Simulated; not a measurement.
# SnNbRh, PBE with spin-orbit coupling: a self-consistent calculation at fixed positions

Program: an electronic-structure code (development build), plane waves with its own PAW datasets. The cell matches entry 1523921 of the Crystallography Open Database, at 1.028 times its volume per atom.

## Input

Lengths are in Å, energies in eV and positions fractional. Keys for the starting density, mixing and convergence are left out.

```yaml
crystal:
  lattice:
    - [0.0, 3.094134, 3.094134]
    - [3.094134, 0.0, 3.094134]
    - [3.094134, 3.094134, 0.0]
  atoms:
    - { symbol: Sn, position: [0.25, 0.25, 0.25] }
    - { symbol: Nb, position: [0.0, 0.0, 0.0] }
    - { symbol: Rh, position: [0.5, 0.5, 0.5] }
kpoints:
  mp_grid: { grid: [5, 5, 5], shift: [0.0, 0.0, 0.0] }
magnetization:
  noncollinear: true
  spin_orbit: true
scf:
  occupations: { method: fermi_dirac }
hamiltonian:
  pseudopotentials: { kind: paw_fr }
  xc: pbe
basis:
  ecutwfc: 420
```

## Result

- Free energy: -16983.2767 eV per cell, -5661.0922 eV per atom (its zero depends on the PAW datasets)
- Energy extrapolated to zero smearing: -16983.2171 eV per cell
- Valence electrons: 44
- k-points at the start of the run: 10
- Spin: spinor wavefunctions, with every site's spin moment under 0.01 μB

Electrons near each atom are the smooth valence density's integral over a sphere (radii in Å: Sn 1.40, Nb 1.40, Rh 1.40). The spheres may overlap, only waves up to 11 Å⁻¹ are summed, and the values aren't ionic charges.

| Atom | Electrons |
|---|---|
| Sn 1 | 12.82 |
| Nb 2 | 11.28 |
| Rh 3 | 16.27 |

Long-wave Fourier components of the smooth valence density, as its integral over the cell times exp(-iG·r), in electrons:

| h k l | d, Å | Re | Im |
|---|---|---|---|
| 0 0 1 | 3.573 | -4.20 | -9.32 |
| 0 1 0 | 3.573 | -4.20 | -9.32 |
| 1 0 0 | 3.573 | -4.20 | -9.32 |
| 1 1 1 | 3.573 | -4.20 | 9.32 |
| 0 1 1 | 3.094 | 9.52 | 0.00 |
| 1 0 1 | 3.094 | 9.52 | 0.00 |
| 1 1 0 | 3.094 | 9.52 | 0.00 |
| 0 1 -1 | 2.188 | 17.8 | 0.00 |
| 1 0 -1 | 2.188 | 17.8 | 0.00 |
| 1 1 2 | 2.188 | 17.8 | 0.00 |
| 1 2 1 | 2.188 | 17.8 | 0.00 |
| 1 -1 0 | 2.188 | 17.8 | 0.00 |
| 2 1 1 | 2.188 | 17.8 | 0.00 |
| 0 1 2 | 1.866 | -2.66 | 4.64 |

This state isn't known to be the ground state.
